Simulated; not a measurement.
# FeAl7N8, r2SCAN +U: a self-consistent calculation at fixed positions

Program: an electronic-structure code (development build), plane waves with its own PAW datasets. The cell is a crystal's, with a point defect. It was generated, and needn't be a real material.

## Input

Lengths are in Å, energies in eV and positions fractional. Keys for the starting density, mixing and convergence are left out.

```yaml
crystal:
  lattice:
    - [0.0, 4.37064528, 4.37064528]
    - [4.37064528, 0.0, 4.37064528]
    - [4.37064528, 4.37064528, 0.0]
  atoms:
    - { symbol: Fe, position: [0.0, 0.0, 0.0], spin: 5.0 }
    - { symbol: Al, position: [0.0, 0.0, 0.5] }
    - { symbol: Al, position: [0.0, 0.5, 0.0] }
    - { symbol: Al, position: [0.0, 0.5, 0.5] }
    - { symbol: Al, position: [0.5, 0.0, 0.0] }
    - { symbol: Al, position: [0.5, 0.0, 0.5] }
    - { symbol: Al, position: [0.5, 0.5, 0.0] }
    - { symbol: Al, position: [0.5, 0.5, 0.5] }
    - { symbol: "N", position: [0.125, 0.125, 0.125] }
    - { symbol: "N", position: [0.125, 0.125, 0.625] }
    - { symbol: "N", position: [0.125, 0.625, 0.125] }
    - { symbol: "N", position: [0.125, 0.625, 0.625] }
    - { symbol: "N", position: [0.625, 0.125, 0.125] }
    - { symbol: "N", position: [0.625, 0.125, 0.625] }
    - { symbol: "N", position: [0.625, 0.625, 0.125] }
    - { symbol: "N", position: [0.625, 0.625, 0.625] }
kpoints:
  mp_grid: { grid: [4, 4, 4], shift: [0.0, 0.0, 0.0] }
magnetization:
  spin_polarized: true
scf:
  occupations: { method: fermi_dirac }
hamiltonian:
  pseudopotentials: { kind: paw }
  xc: r2scan
  hubbard:
    projectors: all-electron-ortho-atomic
    sites: [{ species: Fe, l: d, u_eff: 4.95 }]
basis:
  ecutwfc: 500
```

## Result

- Free energy: -11367.2192 eV per cell, -710.4512 eV per atom (its zero depends on the PAW datasets)
- Energy extrapolated to zero smearing: -11367.2192 eV per cell
- Valence electrons: 77
- k-points at the start of the run: 8
- Spin: collinear
- Total spin moment of the cell: about 5.0 μB

Electrons near each atom are the smooth valence density's integral over a sphere (radii in Å: Fe 1.40, Al 1.40, N 1.02). The spheres may overlap, only waves up to 11 Å⁻¹ are summed, and the values aren't ionic charges. The spin moments are the program's own, from other spheres that don't overlap.

| Atom | Electrons | Spin moment, μB |
|---|---|---|
| Fe 1 | 16.37 | 3.72 |
| Al 2 | 3.44 | 0.01 |
| Al 3 | 3.44 | 0.01 |
| Al 4 | 3.44 | 0.01 |
| Al 5 | 3.44 | 0.01 |
| Al 6 | 3.44 | 0.01 |
| Al 7 | 3.44 | 0.01 |
| Al 8 | 3.44 | 0.00 |
| N 9 | 5.21 | 0.12 |
| N 10 | 5.21 | 0.12 |
| N 11 | 5.21 | 0.12 |
| N 12 | 5.21 | 0.00 |
| N 13 | 5.21 | 0.12 |
| N 14 | 5.21 | 0.00 |
| N 15 | 5.21 | 0.00 |
| N 16 | 5.21 | 0.00 |

Eigenvalues of the Hubbard occupation matrices (spin up; spin down):

- Fe 1 3d: 0.99 0.99 0.99 1.00 1.00; 0.08 0.08 0.24 0.24 0.24

Long-wave Fourier components of the smooth valence density, as its integral over the cell times exp(-iG·r), in electrons:

| h k l | d, Å | Re | Im |
|---|---|---|---|
| 0 0 1 | 5.047 | 12.1 | 0.00 |
| 0 1 0 | 5.047 | 12.1 | 0.00 |
| 1 0 0 | 5.047 | 12.1 | 0.00 |
| 1 1 1 | 5.047 | 12.1 | 0.00 |
| 0 1 1 | 4.371 | 11.8 | 0.00 |
| 1 0 1 | 4.371 | 11.8 | 0.00 |
| 1 1 0 | 4.371 | 11.8 | 0.00 |
| 0 1 -1 | 3.091 | 10.8 | 0.00 |
| 1 0 -1 | 3.091 | 10.8 | 0.00 |
| 1 1 2 | 3.091 | 10.8 | 0.00 |
| 1 2 1 | 3.091 | 10.8 | 0.00 |
| 1 -1 0 | 3.091 | 10.8 | 0.00 |
| 2 1 1 | 3.091 | 10.8 | 0.00 |
| 0 1 2 | 2.636 | 10.1 | 0.02 |

This state isn't known to be the ground state.
